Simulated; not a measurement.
# Cl5BrK2Ti, r2SCAN: a self-consistent calculation at fixed positions

Program: an electronic-structure code (development build), plane waves with its own PAW datasets. The cell is a crystal's, with a point defect. It was generated, and needn't be a real material.

## Input

Lengths are in Å, energies in eV and positions fractional. Keys for the starting density, mixing and convergence are left out.

```yaml
crystal:
  lattice:
    - [0.021216, 4.958198, 5.105043]
    - [4.860798, 0.039716, 5.086544]
    - [4.892371, 4.971272, 0.008143]
  atoms:
    - { symbol: Cl, position: [0.761196, 0.239589, 0.244899] }
    - { symbol: Cl, position: [0.238301, 0.756849, 0.234849] }
    - { symbol: Cl, position: [0.25041, 0.75688, 0.763025] }
    - { symbol: Cl, position: [0.763638, 0.237485, 0.757908] }
    - { symbol: Cl, position: [0.240323, 0.245016, 0.758447] }
    - { symbol: Br, position: [0.750511, 0.762106, 0.234595] }
    - { symbol: K, position: [0.260398, 0.243291, 0.269452] }
    - { symbol: K, position: [0.750881, 0.750819, 0.756865] }
    - { symbol: Ti, position: [0.002093, 0.999701, 0.000632] }
kpoints:
  mp_grid: { grid: [3, 3, 3], shift: [0.5, 0.0, 0.5] }
magnetization:
  spin_polarized: false
scf:
  occupations: { method: fermi_dirac }
  lower_state_search: "off"
hamiltonian:
  pseudopotentials: { kind: paw }
  xc: r2scan
total_charge: 1
basis:
  ecutwfc: 500
```

## Result

- Free energy: -13819.7282 eV per cell, -1535.5254 eV per atom (its zero depends on the PAW datasets)
- Energy extrapolated to zero smearing: -13819.6126 eV per cell
- Valence electrons: 71
- k-points at the start of the run: 14
- Spin: not polarised

Electrons near each atom are the smooth valence density's integral over a sphere (radii in Å: Cl 1.28, Br 1.40, K 1.40, Ti 1.40). The spheres may overlap, only waves up to 11 Å⁻¹ are summed, and the values aren't ionic charges.

| Atom | Electrons |
|---|---|
| Cl 1 | 6.15 |
| Cl 2 | 6.17 |
| Cl 3 | 6.15 |
| Cl 4 | 6.14 |
| Cl 5 | 6.13 |
| Br 6 | 6.01 |
| K 7 | 7.78 |
| K 8 | 7.77 |
| Ti 9 | 10.88 |

Long-wave Fourier components of the smooth valence density, as its integral over the cell times exp(-iG·r), in electrons:

| h k l | d, Å | Re | Im |
|---|---|---|---|
| 1 1 1 | 5.760 | 12.7 | -0.58 |
| 0 0 1 | 5.748 | 11.7 | 0.40 |
| 1 0 0 | 5.726 | 11.2 | -0.49 |
| 0 1 0 | 5.698 | 12.2 | -0.34 |
| 1 1 0 | 5.092 | 7.06 | -0.10 |
| 1 0 1 | 4.945 | 6.33 | 1.13 |
| 0 1 1 | 4.866 | 6.15 | 1.44 |
| 2 1 1 | 3.557 | 11.4 | -3.22 |
| 0 1 -1 | 3.538 | 11.5 | 1.86 |
| 1 0 -1 | 3.522 | 11.5 | 0.23 |
| 1 2 1 | 3.514 | 11.5 | -0.33 |
| 1 1 2 | 3.487 | 10.2 | -1.71 |
| 1 -1 0 | 3.450 | 10.3 | 0.23 |
| 2 2 1 | 3.055 | 7.47 | 0.48 |

This state isn't known to be the ground state.
